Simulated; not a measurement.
# Ti4O6, r2SCAN: a self-consistent calculation at fixed positions

Program: an electronic-structure code (development build), plane waves with its own PAW datasets. The cell is strained, with displaced atoms. It was generated, and needn't be a real material.

## Input

Lengths are in Å, energies in eV and positions fractional. Keys for the starting density, mixing and convergence are left out.

```yaml
crystal:
  lattice:
    - [5.58049391, 0.05679438, 0.03308208]
    - [3.10077014, 4.71515237, 0.1022477]
    - [3.09594427, 1.76626021, 4.29152224]
  atoms:
    - { symbol: Ti, position: [0.09724809, 0.0963174, 0.10444063], spin: 1.0 }
    - { symbol: Ti, position: [0.39665464, 0.39296764, 0.41205716], spin: 1.0 }
    - { symbol: Ti, position: [0.8960245, 0.8903417, 0.91078249], spin: 1.0 }
    - { symbol: Ti, position: [0.61338629, 0.59594829, 0.59993946], spin: 1.0 }
    - { symbol: O, position: [0.71081238, 0.77582605, 0.25536965], spin: 0.0 }
    - { symbol: O, position: [0.27178603, 0.65923594, 0.80762762], spin: 0.0 }
    - { symbol: O, position: [0.78612482, 0.23944658, 0.69577991], spin: 0.0 }
    - { symbol: O, position: [0.30562816, 0.18348765, 0.77784821], spin: 0.0 }
    - { symbol: O, position: [0.72780231, 0.321233, 0.19522101], spin: 0.0 }
    - { symbol: O, position: [0.20007468, 0.74325545, 0.27927222], spin: 0.0 }
kpoints:
  mp_grid: { grid: [4, 4, 4], shift: [0.0, 0.5, 0.5] }
magnetization:
  spin_polarized: true
scf:
  occupations: { method: fermi_dirac, width: 0.1316 }
hamiltonian:
  pseudopotentials: { kind: paw }
  xc: r2scan
basis:
  ecutwfc: 500
```

## Result

- Free energy: -13417.1245 eV per cell, -1341.7124 eV per atom (its zero depends on the PAW datasets)
- Energy extrapolated to zero smearing: -13417.0760 eV per cell
- Valence electrons: 84
- k-points at the start of the run: 32
- Spin: collinear
- Total spin moment of the cell: about 0.1 μB

Electrons near each atom are the smooth valence density's integral over a sphere (radii in Å: Ti 1.40, O 0.95). The spheres may overlap, only waves up to 11 Å⁻¹ are summed, and the values aren't ionic charges. The spin moments are the program's own, from other spheres that don't overlap.

| Atom | Electrons | Spin moment, μB |
|---|---|---|
| Ti 1 | 15.33 | -0.05 |
| Ti 2 | 15.22 | 0.10 |
| Ti 3 | 14.80 | 0.05 |
| Ti 4 | 15.69 | -0.09 |
| O 5 | 6.56 | 0.01 |
| O 6 | 6.19 | 0.01 |
| O 7 | 6.31 | 0.01 |
| O 8 | 6.46 | 0.00 |
| O 9 | 6.27 | -0.01 |
| O 10 | 6.35 | -0.01 |

Long-wave Fourier components of the smooth valence density, as its integral over the cell times exp(-iG·r), in electrons:

| h k l | d, Å | Re | Im |
|---|---|---|---|
| 1 1 1 | 4.725 | -0.67 | -0.29 |
| 1 0 0 | 4.335 | -1.20 | 1.02 |
| 0 1 0 | 4.308 | -2.12 | 0.17 |
| 0 0 1 | 4.241 | 1.51 | -0.45 |
| 0 1 1 | 3.878 | 20.9 | 0.95 |
| 1 1 0 | 3.767 | 18.4 | 1.10 |
| 1 0 1 | 3.766 | 18.8 | -3.28 |
| 1 2 1 | 2.808 | -30.2 | -0.41 |
| 2 1 1 | 2.779 | -30.3 | -0.36 |
| 1 1 2 | 2.770 | -29.5 | -2.49 |
| 1 -1 0 | 2.638 | 18.9 | -1.90 |
| 1 0 -1 | 2.607 | 17.3 | 0.21 |
| 0 1 -1 | 2.561 | 15.9 | 0.87 |
| 1 2 2 | 2.430 | 0.41 | -1.07 |

This state isn't known to be the ground state.
